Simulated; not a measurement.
# CuZr2Sb2, a composed functional: a self-consistent calculation at fixed positions

Program: an electronic-structure code (development build), plane waves with its own PAW datasets. The cell is a crystal's, with a point defect. It was generated, and needn't be a real material.

## Input

Lengths are in Å, energies in eV and positions fractional. Keys for the starting density, mixing and convergence are left out.

```yaml
crystal:
  lattice:
    - [3.925744, -0.009593, -0.0186]
    - [-0.009593, 3.924003, 0.038891]
    - [-0.041052, 0.085838, 8.643791]
  atoms:
    - { symbol: Cu, position: [0.99031, 0.976196, 0.993266], spin: 1.0 }
    - { symbol: Zr, position: [0.954646, 0.523719, 0.739029], spin: 0.0 }
    - { symbol: Zr, position: [0.475305, 0.036033, 0.254585], spin: 0.0 }
    - { symbol: Sb, position: [0.968346, 0.47673, 0.375757], spin: 0.0 }
    - { symbol: Sb, position: [0.53314, 0.936592, 0.618901], spin: 0.0 }
kpoints:
  mp_grid: { grid: [3, 3, 1], shift: [0, 0, 0] }
magnetization:
  spin_polarized: true
scf:
  occupations: { method: fermi_dirac }
hamiltonian:
  pseudopotentials: { kind: paw }
  xc:
    exchange: pbe
    correlation: pbe
    exx: { coeff: 0.195, omega: 0.102 }
basis:
  ecutwfc: 420
```

## Result

The hybrid ran on the mesh above. Its free energy and density were then corrected to a 5×5×2 mesh, by adding the change that a PBE run showed between the two meshes.

- Free energy: -27970.3836 eV per cell, -5594.0767 eV per atom (its zero depends on the PAW datasets)
- Valence electrons: 73
- k-points at the start of the run: 5
- Spin: collinear
- Total spin moment of the cell: about 1.0 μB

Electrons near each atom are the smooth valence density's integral over a sphere (radii in Å: Cu 1.40, Zr 1.40, Sb 1.40). The spheres may overlap, only waves up to 11 Å⁻¹ are summed, and the values aren't ionic charges. The spin moments are the program's own, from other spheres that don't overlap.

| Atom | Electrons | Spin moment, μB |
|---|---|---|
| Cu 1 | 18.23 | 0.05 |
| Zr 2 | 9.97 | 0.21 |
| Zr 3 | 9.85 | 0.23 |
| Sb 4 | 13.24 | -0.01 |
| Sb 5 | 13.32 | -0.01 |

Long-wave Fourier components of the smooth valence density, as its integral over the cell times exp(-iG·r), in electrons:

| h k l | d, Å | Re | Im |
|---|---|---|---|
| 0 0 1 | 8.642 | -2.85 | 0.42 |
| 0 0 2 | 4.321 | 1.24 | 0.79 |
| 1 0 0 | 3.926 | 16.0 | 6.34 |
| 0 1 0 | 3.923 | 15.1 | 4.46 |
| 0 1 1 | 3.599 | 9.53 | 0.90 |
| 1 0 -1 | 3.587 | 18.7 | -2.58 |
| 1 0 1 | 3.562 | 12.5 | -1.72 |
| 0 1 -1 | 3.546 | 22.4 | -0.01 |
| 0 1 2 | 2.934 | 19.5 | -11.4 |
| 1 0 -2 | 2.919 | 13.5 | -16.7 |
| 1 0 2 | 2.892 | 14.2 | 17.1 |
| 0 0 3 | 2.881 | 27.5 | 2.52 |
| 0 1 -2 | 2.877 | 9.92 | 16.7 |
| 1 -1 0 | 2.782 | -10.7 | -1.15 |

This state isn't known to be the ground state.
